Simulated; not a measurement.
# Si4Ta4Ir4, r2SCAN: a self-consistent calculation at fixed positions

Program: an electronic-structure code (development build), plane waves with its own PAW datasets. The cell is strained, with displaced atoms. It was generated, and needn't be a real material.

## Input

Lengths are in Å, energies in eV and positions fractional. Keys for the starting density, mixing and convergence are left out.

```yaml
crystal:
  lattice:
    - [6.587406, 0.074135, -0.162922]
    - [0.043996, 3.834426, -0.004112]
    - [-0.185562, -0.007893, 7.517605]
  atoms:
    - { symbol: Si, position: [0.751901, 0.27207, 0.379124] }
    - { symbol: Si, position: [0.800961, 0.719906, 0.880766] }
    - { symbol: Si, position: [0.226879, 0.23955, 0.112006] }
    - { symbol: Si, position: [0.277849, 0.722493, 0.618301] }
    - { symbol: Ta, position: [0.993292, 0.25454, 0.691488] }
    - { symbol: Ta, position: [0.529558, 0.733017, 0.173285] }
    - { symbol: Ta, position: [0.467937, 0.296937, 0.811786] }
    - { symbol: Ta, position: [0.044452, 0.737953, 0.321299] }
    - { symbol: Ir, position: [0.381785, 0.223633, 0.431674] }
    - { symbol: Ir, position: [0.133008, 0.794994, 0.957498] }
    - { symbol: Ir, position: [0.843721, 0.288704, 0.091566] }
    - { symbol: Ir, position: [0.656261, 0.74533, 0.533232] }
kpoints:
  mp_grid: { grid: [3, 5, 3], shift: [0.0, 0.0, 0.0] }
magnetization:
  spin_polarized: false
scf:
  occupations: { method: tetrahedron }
  lower_state_search: "off"
hamiltonian:
  pseudopotentials: { kind: paw }
  xc: r2scan
basis:
  ecutwfc: 500
```

## Result

- Free energy: -90135.3441 eV per cell, -7511.2787 eV per atom (its zero depends on the PAW datasets)
- Valence electrons: 136
- k-points at the start of the run: 23
- Spin: not polarised

Electrons near each atom are the smooth valence density's integral over a sphere (radii in Å: Si 1.40, Ta 1.40, Ir 1.40). The spheres may overlap, only waves up to 11 Å⁻¹ are summed, and the values aren't ionic charges.

| Atom | Electrons |
|---|---|
| Si 1 | 4.41 |
| Si 2 | 4.06 |
| Si 3 | 4.28 |
| Si 4 | 3.92 |
| Ta 5 | 11.04 |
| Ta 6 | 11.05 |
| Ta 7 | 11.02 |
| Ta 8 | 11.07 |
| Ir 9 | 16.27 |
| Ir 10 | 16.52 |
| Ir 11 | 16.43 |
| Ir 12 | 16.30 |

Long-wave Fourier components of the smooth valence density, as the integral over the cell of the density times exp(-iG·r), in electrons:

| h k l | d, Å | Re | Im |
|---|---|---|---|
| 0 0 1 | 7.511 | -0.67 | -6.70 |
| 1 0 0 | 6.580 | -0.13 | 0.87 |
| 1 0 -1 | 5.075 | 14.1 | -3.27 |
| 1 0 1 | 4.832 | 20.8 | -0.83 |
| 0 1 0 | 3.834 | -2.96 | 0.26 |
| 0 0 2 | 3.755 | 13.1 | -0.71 |
| 0 1 -1 | 3.416 | -8.54 | 0.32 |
| 0 1 1 | 3.413 | 6.06 | 0.62 |
| 1 1 0 | 3.346 | 1.43 | -3.47 |
| 1 0 -2 | 3.333 | -22.8 | 4.90 |
| 2 0 0 | 3.290 | 13.0 | -2.04 |
| 1 -1 0 | 3.280 | 1.66 | -8.26 |
| 1 0 2 | 3.194 | 17.3 | -2.16 |
| 1 1 -1 | 3.086 | 28.0 | -3.12 |

This state isn't known to be the ground state.
